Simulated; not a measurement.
# F6MnCu, r2SCAN with spin-orbit coupling: a self-consistent calculation at fixed positions

Program: an electronic-structure code (development build), plane waves with its own PAW datasets. The cell is a known structure type with other elements put in, at an estimated volume. It was generated, and needn't be a real material.

## Input

Lengths are in Å, energies in eV and positions fractional. Keys for the starting density, mixing and convergence are left out.

```yaml
crystal:
  lattice:
    - [2.908707, 1.456738, 4.129117]
    - [-2.190015, 4.425334, 0.0]
    - [-2.413826, 1.456738, 4.129117]
  atoms:
    - { symbol: F, position: [0.748, 0.247, 0.123] }
    - { symbol: F, position: [0.252, 0.753, 0.877] }
    - { symbol: F, position: [0.737, 0.61, 0.529] }
    - { symbol: F, position: [0.263, 0.39, 0.471] }
    - { symbol: Mn, position: [0.5, 0.5, 0.0], spin: 4.5, spin_axis: [-0.48278, 0.29136, 0.82585] }
    - { symbol: Cu, position: [0.0, 0.0, 0.0], spin: -1, spin_axis: [-0.48278, 0.29136, 0.82585] }
    - { symbol: F, position: [0.25, 0.133, 0.114] }
    - { symbol: F, position: [0.75, 0.867, 0.886] }
kpoints:
  mp_grid: { grid: [4, 4, 5], shift: [0.0, 0.5, 0.5] }
magnetization:
  noncollinear: true
  spin_orbit: true
scf:
  occupations: { method: fermi_dirac }
hamiltonian:
  pseudopotentials: { kind: paw_fr }
  xc: r2scan
basis:
  ecutwfc: 500
```

## Result

- Free energy: -15391.7903 eV per cell, -1923.9738 eV per atom (its zero depends on the PAW datasets)
- Energy extrapolated to zero smearing: -15391.7627 eV per cell
- Valence electrons: 76
- k-points at the start of the run: 40
- Spin: spinor wavefunctions
- Total spin moment of the cell: about (-1.0, 0.6, 1.6) μB

Electrons near each atom are the smooth valence density's integral over a sphere (radii in Å: F 0.96, Mn 1.40, Cu 1.40). The spheres may overlap, only waves up to 11 Å⁻¹ are summed, and the values aren't ionic charges. The spin moments are the program's own, under a smooth weight round each atom that overlaps its neighbours', so an atom can show some of a neighbour's spin and they needn't add up to the total.

| Atom | Electrons | Spin moment (x, y, z), μB |
|---|---|---|
| F 1 | 6.74 | -0.03, 0.02, 0.05 |
| F 2 | 6.74 | -0.03, 0.02, 0.05 |
| F 3 | 6.72 | -0.08, 0.05, 0.14 |
| F 4 | 6.72 | -0.08, 0.05, 0.14 |
| Mn 5 | 15.29 | -1.40, 0.84, 2.39 |
| Cu 6 | 19.11 | 0.44, -0.27, -0.75 |
| F 7 | 6.74 | -0.03, 0.02, 0.04 |
| F 8 | 6.74 | -0.03, 0.02, 0.04 |

Long-wave Fourier components of the smooth valence density, as its integral over the cell times exp(-iG·r), in electrons:

| h k l | d, Å | Re | Im |
|---|---|---|---|
| 1 0 0 | 4.478 | 3.07 | 0.00 |
| 0 1 0 | 4.173 | 3.25 | 0.00 |
| 1 0 1 | 4.129 | 3.42 | 0.00 |
| 0 1 1 | 4.073 | 4.00 | 0.00 |
| 0 0 1 | 3.747 | 32.4 | 0.00 |
| 1 1 1 | 3.593 | 31.5 | 0.00 |
| 1 -1 0 | 3.591 | 31.4 | 0.00 |
| 1 1 0 | 2.701 | 19.8 | 0.00 |
| 1 -1 -1 | 2.646 | 17.3 | 0.00 |
| 2 0 1 | 2.619 | 17.7 | 0.00 |
| 1 -1 1 | 2.543 | 11.0 | 0.00 |
| 1 1 2 | 2.498 | 7.09 | 0.00 |
| 0 2 1 | 2.468 | 7.69 | 0.00 |
| 1 0 -1 | 2.334 | 6.07 | 0.00 |

This state isn't known to be the ground state.
